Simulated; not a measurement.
# HfF6Rb2, HSE06: a self-consistent calculation at fixed positions

Program: an electronic-structure code (development build), plane waves with its own PAW datasets. The cell is strained, with displaced atoms. It was generated, and needn't be a real material.

## Input

Lengths are in Å, energies in eV and positions fractional. Keys for the starting density, mixing and convergence are left out.

```yaml
crystal:
  lattice:
    - [5.873452, -0.093808, -0.083672]
    - [-3.017966, 5.339857, 0.025662]
    - [-0.06568, -0.01466, 4.661815]
  atoms:
    - { symbol: Hf, position: [0.004011, 0.997116, 0.985527] }
    - { symbol: F, position: [0.171356, 0.831028, 0.230389] }
    - { symbol: F, position: [0.173823, 0.334454, 0.224064] }
    - { symbol: F, position: [0.678822, 0.842316, 0.239632] }
    - { symbol: F, position: [0.827383, 0.14745, 0.797285] }
    - { symbol: F, position: [0.328983, 0.150616, 0.778807] }
    - { symbol: F, position: [0.82905, 0.660833, 0.802558] }
    - { symbol: Rb, position: [0.336495, 0.667702, 0.724452] }
    - { symbol: Rb, position: [0.669754, 0.339322, 0.312652] }
kpoints:
  mp_grid: { grid: [2, 2, 3], shift: [0, 0, 0] }
magnetization:
  spin_polarized: false
scf:
  occupations: { method: fermi_dirac }
hamiltonian:
  pseudopotentials: { kind: paw }
  xc: hse06
total_charge: -1
basis:
  ecutwfc: 420
```

## Result

The hybrid ran on the mesh above. Its free energy and density were then corrected to a 4×4×4 mesh, by adding the change that a PBE run showed between the two meshes.

- Free energy: -27112.9791 eV per cell, -3012.5532 eV per atom (its zero depends on the PAW datasets)
- Valence electrons: 87
- k-points at the start of the run: 8
- Spin: not polarised

Electrons near each atom are the smooth valence density's integral over a sphere (radii in Å: Hf 1.40, F 0.96, Rb 1.40). The spheres may overlap, only waves up to 11 Å⁻¹ are summed, and the values aren't ionic charges.

| Atom | Electrons |
|---|---|
| Hf 1 | 24.85 |
| F 2 | 6.79 |
| F 3 | 6.78 |
| F 4 | 6.79 |
| F 5 | 6.85 |
| F 6 | 6.83 |
| F 7 | 6.82 |
| Rb 8 | 7.51 |
| Rb 9 | 7.50 |

Long-wave Fourier components of the smooth valence density, as its integral over the cell times exp(-iG·r), in electrons:

| h k l | d, Å | Re | Im |
|---|---|---|---|
| 0 1 0 | 5.291 | 23.2 | 1.15 |
| 1 -1 0 | 5.203 | 22.3 | -1.00 |
| 1 0 0 | 5.066 | 21.8 | -0.33 |
| 0 0 1 | 4.660 | 25.1 | 1.60 |
| 1 -1 -1 | 3.510 | 19.1 | -1.79 |
| 0 1 -1 | 3.509 | 19.5 | -1.66 |
| 0 1 1 | 3.485 | 22.2 | 3.18 |
| 1 0 -1 | 3.478 | 23.6 | -1.34 |
| 1 -1 1 | 3.434 | 22.8 | 1.03 |
| 1 0 1 | 3.383 | 19.6 | 0.71 |
| 1 -2 0 | 3.066 | 15.2 | 0.25 |
| 1 1 0 | 2.982 | 14.7 | 0.29 |
| 2 -1 0 | 2.935 | 14.4 | -0.25 |
| 0 2 0 | 2.645 | 0.20 | -0.14 |

This state isn't known to be the ground state.
